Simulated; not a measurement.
# Ni2P4, r2SCAN +U with spin-orbit coupling: a self-consistent calculation at fixed positions

Program: an electronic-structure code (development build), plane waves with its own PAW datasets. The cell is strained, with displaced atoms. It was generated, and needn't be a real material.

## Input

Lengths are in Å, energies in eV and positions fractional. Keys for the starting density, mixing and convergence are left out.

```yaml
crystal:
  lattice:
    - [3.005613, 2.770484, 0.063534]
    - [3.074724, -2.848931, 0.162541]
    - [2.480868, 0.052018, -4.650427]
  atoms:
    - { symbol: Ni, position: [0.477378, 0.005138, 0.995829], spin: 2, spin_axis: [0.47066, 0.00987, -0.88226] }
    - { symbol: Ni, position: [0.040864, 0.462392, 0.520725], spin: 2, spin_axis: [0.47066, 0.00987, -0.88226] }
    - { symbol: P, position: [0.320001, 0.039261, 0.671075] }
    - { symbol: P, position: [0.9596, 0.592234, 0.848981] }
    - { symbol: P, position: [0.713498, 0.906918, 0.338619] }
    - { symbol: P, position: [0.067691, 0.32646, 0.190043] }
kpoints:
  mp_grid: { grid: [5, 5, 4], shift: [0.0, 0.5, 0.0] }
magnetization:
  noncollinear: true
  spin_orbit: true
scf:
  occupations: { method: fermi_dirac }
hamiltonian:
  pseudopotentials: { kind: paw_fr }
  xc: r2scan
  hubbard:
    projectors: all-electron-ortho-atomic
    sites: [{ species: Ni, l: d, u_eff: 4.68 }]
basis:
  ecutwfc: 500
```

## Result

- Free energy: -14718.9982 eV per cell, -2453.1664 eV per atom (its zero depends on the PAW datasets)
- Energy extrapolated to zero smearing: -14718.9918 eV per cell
- Valence electrons: 56
- k-points at the start of the run: 100
- Spin: spinor wavefunctions, with every site's spin moment under 0.01 μB

Electrons near each atom are the smooth valence density's integral over a sphere (radii in Å: Ni 1.38, P 1.39). The spheres may overlap, only waves up to 11 Å⁻¹ are summed, and the values aren't ionic charges.

| Atom | Electrons |
|---|---|
| Ni 1 | 18.30 |
| Ni 2 | 18.93 |
| P 3 | 5.47 |
| P 4 | 5.68 |
| P 5 | 5.03 |
| P 6 | 5.68 |

Eigenvalues of the Hubbard occupation matrices (spin and orbital together):

- Ni 1 3d: 0.69 0.69 0.94 0.94 0.94 0.94 0.95 0.95 0.97 0.97
- Ni 2 3d: 0.72 0.72 0.92 0.93 0.94 0.94 0.95 0.95 0.96 0.96

Long-wave Fourier components of the smooth valence density, as the integral over the cell of the density times exp(-iG·r), in electrons:

| h k l | d, Å | Re | Im |
|---|---|---|---|
| 0 0 1 | 4.737 | 0.00 | 2.24 |
| 0 1 0 | 3.995 | 1.83 | -4.20 |
| 1 0 0 | 3.845 | 2.87 | -6.24 |
| 1 0 1 | 3.632 | -22.9 | 2.28 |
| 0 1 1 | 3.628 | 24.3 | 0.77 |
| 1 1 1 | 3.006 | 0.43 | -3.98 |
| 1 -1 0 | 2.808 | -25.6 | 4.32 |
| 1 1 0 | 2.734 | -30.6 | -1.76 |
| 0 1 -1 | 2.687 | 23.8 | 3.81 |
| 1 0 -1 | 2.594 | -25.0 | 0.28 |
| 1 -1 1 | 2.453 | 0.74 | -10.8 |
| 1 0 2 | 2.404 | -3.90 | -7.71 |
| 1 -1 -1 | 2.380 | -3.98 | -5.31 |
| 1 1 2 | 2.379 | -23.9 | 1.36 |

This state isn't known to be the ground state.
